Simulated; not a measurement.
# Nb4H8, PBE: a self-consistent calculation at fixed positions

Program: an electronic-structure code (development build), plane waves with its own PAW datasets. The cell is strained, with displaced atoms. It was generated, and needn't be a real material.

## Input

Lengths are in Å, energies in eV and positions fractional. Keys for the starting density, mixing and convergence are left out.

```yaml
crystal:
  lattice:
    - [-4.458288, -0.059056, 0.059236]
    - [-0.059236, 0.055358, 4.647131]
    - [2.258582, 4.843393, 2.349305]
  atoms:
    - { symbol: Nb, position: [0.065064, 0.99132, 0.999522] }
    - { symbol: Nb, position: [0.495362, 0.448698, 0.010814] }
    - { symbol: Nb, position: [0.775626, 0.748432, 0.504452] }
    - { symbol: Nb, position: [0.273579, 0.300785, 0.48615] }
    - { symbol: H, position: [0.877769, 0.125929, 0.275019] }
    - { symbol: H, position: [0.414381, 0.626092, 0.259574] }
    - { symbol: H, position: [0.641943, 0.816295, 0.768006] }
    - { symbol: H, position: [0.112535, 0.398682, 0.750607] }
    - { symbol: H, position: [0.630368, 0.374559, 0.789586] }
    - { symbol: H, position: [0.119706, 0.866411, 0.763885] }
    - { symbol: H, position: [0.863292, 0.543974, 0.26963] }
    - { symbol: H, position: [0.386051, 0.111761, 0.248003] }
kpoints:
  mp_grid: { grid: [5, 4, 4], shift: [0.5, 0.0, 0.5] }
magnetization:
  spin_polarized: false
scf:
  occupations: { method: fermi_dirac }
  lower_state_search: "off"
hamiltonian:
  pseudopotentials: { kind: paw }
  xc: pbe
basis:
  ecutwfc: 420
```

## Result

- Free energy: -18337.2328 eV per cell, -1528.1027 eV per atom (its zero depends on the PAW datasets)
- Energy extrapolated to zero smearing: -18337.1511 eV per cell
- Valence electrons: 60
- k-points at the start of the run: 40
- Spin: not polarised

Electrons near each atom are the smooth valence density's integral over a sphere (radii in Å: Nb 1.40, H 0.66). The spheres may overlap, only waves up to 11 Å⁻¹ are summed, and the values aren't ionic charges.

| Atom | Electrons |
|---|---|
| Nb 1 | 11.47 |
| Nb 2 | 11.64 |
| Nb 3 | 11.50 |
| Nb 4 | 11.41 |
| H 5 | 0.73 |
| H 6 | 0.78 |
| H 7 | 0.68 |
| H 8 | 0.79 |
| H 9 | 0.75 |
| H 10 | 0.75 |
| H 11 | 0.75 |
| H 12 | 0.78 |

Long-wave Fourier components of the smooth valence density, as its integral over the cell times exp(-iG·r), in electrons:

| h k l | d, Å | Re | Im |
|---|---|---|---|
| 0 0 1 | 4.784 | 0.15 | -1.26 |
| 0 1 1 | 4.218 | 1.64 | -2.23 |
| 0 1 0 | 4.140 | -3.04 | -1.95 |
| 1 0 -1 | 4.080 | -0.20 | -5.03 |
| 1 0 0 | 4.000 | -0.67 | -3.48 |
| 1 1 0 | 3.259 | 0.09 | 3.79 |
| 1 -1 -1 | 3.174 | -0.91 | -5.16 |
| 1 1 -1 | 2.696 | 22.3 | -3.44 |
| 1 1 1 | 2.691 | 22.1 | -3.69 |
| 1 -1 -2 | 2.688 | 22.9 | -4.36 |
| 0 1 2 | 2.659 | -0.11 | -0.88 |
| 1 0 -2 | 2.626 | -1.21 | -3.18 |
| 1 -1 0 | 2.603 | 21.4 | -4.20 |
| 0 1 -1 | 2.600 | 3.35 | -2.23 |

This state isn't known to be the ground state.
